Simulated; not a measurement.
# TmPt3, PBE +U: a self-consistent calculation at fixed positions

Program: an electronic-structure code (development build), plane waves with its own PAW datasets. The cell is strained, with displaced atoms. It was generated, and needn't be a real material.

## Input

Lengths are in Å, energies in eV and positions fractional. Keys for the starting density, mixing and convergence are left out.

```yaml
crystal:
  lattice:
    - [4.259761, -0.069003, -0.048082]
    - [-0.069003, 3.993356, -0.024196]
    - [-0.048082, -0.024196, 4.057429]
  atoms:
    - { symbol: Tm, position: [0.995051, 0.01504, 0.004918], spin: 2.0 }
    - { symbol: Pt, position: [0.000965, 0.501472, 0.495018], spin: 0.0 }
    - { symbol: Pt, position: [0.494248, 0.981508, 0.500855], spin: 0.0 }
    - { symbol: Pt, position: [0.499829, 0.501541, 0.991607], spin: 0.0 }
kpoints:
  mp_grid: { grid: [4, 5, 5], shift: [0.5, 0.5, 0.0] }
magnetization:
  spin_polarized: true
scf:
  occupations: { method: fermi_dirac }
hamiltonian:
  pseudopotentials: { kind: paw }
  xc: pbe
  hubbard:
    projectors: all-electron-ortho-atomic
    sites: [{ species: Tm, l: f, u_eff: 6.86 }]
basis:
  ecutwfc: 420
```

## Result

- Free energy: -50483.2679 eV per cell, -12620.8170 eV per atom (its zero depends on the PAW datasets)
- Energy extrapolated to zero smearing: -50483.2213 eV per cell
- Valence electrons: 77
- k-points at the start of the run: 50
- Spin: collinear
- Total spin moment of the cell: about 2.0 μB

Electrons near each atom are the smooth valence density's integral over a sphere (radii in Å: Tm 1.40, Pt 1.40). The spheres may overlap, only waves up to 11 Å⁻¹ are summed, and the values aren't ionic charges. The spin moments are the program's own, from other spheres that don't overlap.

| Atom | Electrons | Spin moment, μB |
|---|---|---|
| Tm 1 | 20.96 | 1.99 |
| Pt 2 | 16.99 | 0.00 |
| Pt 3 | 16.98 | 0.00 |
| Pt 4 | 16.97 | 0.00 |

Eigenvalues of the Hubbard occupation matrices (spin up; spin down):

- Tm 1 4f: 1.00 1.00 1.00 1.00 1.00 1.00 1.00; 0.02 0.02 1.00 1.00 1.00 1.00 1.00

Long-wave Fourier components of the smooth valence density, as its integral over the cell times exp(-iG·r), in electrons:

| h k l | d, Å | Re | Im |
|---|---|---|---|
| 1 0 0 | 4.257 | 4.60 | -0.02 |
| 0 0 1 | 4.056 | 4.56 | -0.21 |
| 0 1 0 | 3.991 | 4.42 | 0.09 |
| 1 0 -1 | 2.972 | 4.71 | 2.37 |
| 1 -1 0 | 2.962 | 4.65 | 2.88 |
| 1 0 1 | 2.903 | 4.75 | -0.51 |
| 1 1 0 | 2.864 | 4.84 | -2.47 |
| 0 1 -1 | 2.863 | 4.81 | -2.00 |
| 0 1 1 | 2.827 | 4.71 | -3.22 |
| 1 -1 -1 | 2.400 | 38.4 | 0.86 |
| 1 -1 1 | 2.384 | 38.2 | 1.36 |
| 1 1 -1 | 2.368 | 37.9 | -0.02 |
| 1 1 1 | 2.313 | 36.8 | 0.43 |
| 2 0 0 | 2.128 | 33.3 | 1.19 |

This state isn't known to be the ground state. An open f shell has many self-consistent states, and a run often ends in a higher one.
